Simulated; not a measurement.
# Ga2CaAl2, PBEsol: a self-consistent calculation at fixed positions

Program: an electronic-structure code (development build), plane waves with its own PAW datasets. The cell is disordered. It was generated, and needn't be a real material.

## Input

Lengths are in Å, energies in eV and positions fractional. Keys for the starting density, mixing and convergence are left out.

```yaml
crystal:
  lattice:
    - [4.870663, -0.026872, 0.607153]
    - [-0.482081, 5.255123, 0.36586]
    - [1.016857, 0.674556, 4.680102]
  atoms:
    - { symbol: Ga, position: [0.176464, 0.24722, 0.903449] }
    - { symbol: Ga, position: [0.72385, 0.579635, 0.950156] }
    - { symbol: Ca, position: [0.786181, 0.194935, 0.539323] }
    - { symbol: Al, position: [0.182824, 0.714708, 0.114825] }
    - { symbol: Al, position: [0.481797, 0.684302, 0.496313] }
kpoints:
  mp_grid: { grid: [4, 4, 4], shift: [0.0, 0.5, 0.0] }
magnetization:
  spin_polarized: false
scf:
  occupations: { method: fermi_dirac }
  lower_state_search: "off"
hamiltonian:
  pseudopotentials: { kind: paw }
  xc: pbesol
basis:
  ecutwfc: 420
```

## Result

- Free energy: -10329.1704 eV per cell, -2065.8341 eV per atom (its zero depends on the PAW datasets)
- Energy extrapolated to zero smearing: -10329.1330 eV per cell
- Valence electrons: 42
- k-points at the start of the run: 32
- Spin: not polarised

Electrons near each atom are the smooth valence density's integral over a sphere (radii in Å: Ga 1.40, Ca 1.40, Al 1.40). The spheres may overlap, only waves up to 11 Å⁻¹ are summed, and the values aren't ionic charges.

| Atom | Electrons |
|---|---|
| Ga 1 | 11.96 |
| Ga 2 | 11.94 |
| Ca 3 | 8.48 |
| Al 4 | 1.93 |
| Al 5 | 1.97 |

Long-wave Fourier components of the smooth valence density, as its integral over the cell times exp(-iG·r), in electrons:

| h k l | d, Å | Re | Im |
|---|---|---|---|
| 0 1 0 | 5.130 | -8.10 | -9.98 |
| 1 0 0 | 4.578 | 3.85 | 6.65 |
| 0 0 1 | 4.449 | 11.7 | 10.3 |
| 1 0 1 | 3.961 | 2.02 | -2.78 |
| 0 1 1 | 3.821 | -3.73 | 0.18 |
| 1 -1 0 | 3.724 | 9.16 | 0.68 |
| 1 1 1 | 3.239 | -10.2 | -16.5 |
| 1 1 0 | 3.173 | -4.83 | -12.6 |
| 1 -1 1 | 3.041 | 15.4 | -1.47 |
| 0 1 -1 | 3.036 | -14.6 | 3.54 |
| 1 0 -1 | 2.745 | 0.70 | -5.19 |
| 1 -1 -1 | 2.701 | 15.9 | -11.3 |
| 0 2 0 | 2.565 | -7.72 | -10.5 |
| 0 2 1 | 2.481 | 3.90 | -7.88 |

This state isn't known to be the ground state.
